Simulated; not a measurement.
# Co4Hg2Se6, a composed functional: a self-consistent calculation at fixed positions

Program: an electronic-structure code (development build), plane waves with its own PAW datasets. The cell is a known structure type with other elements put in, at an estimated volume. It was generated, and needn't be a real material.

## Input

Lengths are in Å, energies in eV and positions fractional. Keys for the starting density, mixing and convergence are left out.

```yaml
crystal:
  lattice:
    - [7.12933276, 0.0, 0.0]
    - [0.0, 7.12933276, 0.0]
    - [0.0, 0.0, 5.13812259]
  atoms:
    - { symbol: Co, position: [0.0, 0.0, 0.0] }
    - { symbol: Co, position: [0.5, 0.0, 0.0] }
    - { symbol: Co, position: [0.0, 0.5, 0.0] }
    - { symbol: Co, position: [0.5, 0.5, 0.0] }
    - { symbol: Hg, position: [0.33333, 0.66667, 0.3507] }
    - { symbol: Hg, position: [0.66667, 0.33333, 0.6493] }
    - { symbol: Se, position: [0.8196, 0.1804, 0.2492] }
    - { symbol: Se, position: [0.8196, 0.6392, 0.2492] }
    - { symbol: Se, position: [0.3608, 0.1804, 0.2492] }
    - { symbol: Se, position: [0.1804, 0.8196, 0.7508] }
    - { symbol: Se, position: [0.6392, 0.8196, 0.7508] }
    - { symbol: Se, position: [0.1804, 0.3608, 0.7508] }
kpoints:
  mp_grid: { grid: [3, 3, 4], shift: [0.0, 0.0, 0.5] }
magnetization:
  spin_polarized: false
scf:
  occupations: { method: fermi_dirac, width: 0.0144 }
  lower_state_search: "off"
hamiltonian:
  pseudopotentials: { kind: paw }
  xc:
    exchange: { pbe: { weight: 1.0, kappa: 0.591, mu: 0.1328 } }
    correlation: { pbe: { weight: 1.0, beta: 0.0482 } }
basis:
  ecutwfc: 420
```

## Result

- Free energy: -80290.6562 eV per cell, -6690.8880 eV per atom (its zero depends on the PAW datasets)
- Energy extrapolated to zero smearing: -80290.6504 eV per cell
- Valence electrons: 204
- k-points at the start of the run: 12
- Spin: not polarised

Electrons near each atom are the smooth valence density's integral over a sphere (radii in Å: Co 1.39, Hg 1.40, Se 1.40). The spheres may overlap, only waves up to 11 Å⁻¹ are summed, and the values aren't ionic charges.

| Atom | Electrons |
|---|---|
| Co 1 | 16.50 |
| Co 2 | 17.03 |
| Co 3 | 17.03 |
| Co 4 | 16.32 |
| Hg 5 | 18.60 |
| Hg 6 | 18.60 |
| Se 7 | 14.96 |
| Se 8 | 15.07 |
| Se 9 | 15.07 |
| Se 10 | 14.96 |
| Se 11 | 15.07 |
| Se 12 | 15.07 |

Long-wave Fourier components of the smooth valence density, as its integral over the cell times exp(-iG·r), in electrons:

| h k l | d, Å | Re | Im |
|---|---|---|---|
| 0 1 0 | 7.129 | -12.1 | 0.00 |
| 1 0 0 | 7.129 | -12.1 | 0.00 |
| 0 0 1 | 5.138 | 41.2 | 0.00 |
| 1 1 0 | 5.041 | 7.68 | 0.00 |
| 1 -1 0 | 5.041 | -11.0 | 0.00 |
| 0 1 1 | 4.168 | 3.87 | 0.00 |
| 0 1 -1 | 4.168 | 14.3 | 0.00 |
| 1 0 1 | 4.168 | 14.3 | 0.00 |
| 1 0 -1 | 4.168 | 3.87 | 0.00 |
| 1 1 1 | 3.598 | -16.9 | 0.00 |
| 1 1 -1 | 3.598 | -16.9 | 0.00 |
| 1 -1 1 | 3.598 | 3.10 | 0.00 |
| 1 -1 -1 | 3.598 | 13.4 | 0.00 |
| 0 2 0 | 3.565 | 5.39 | 0.00 |

This state isn't known to be the ground state.
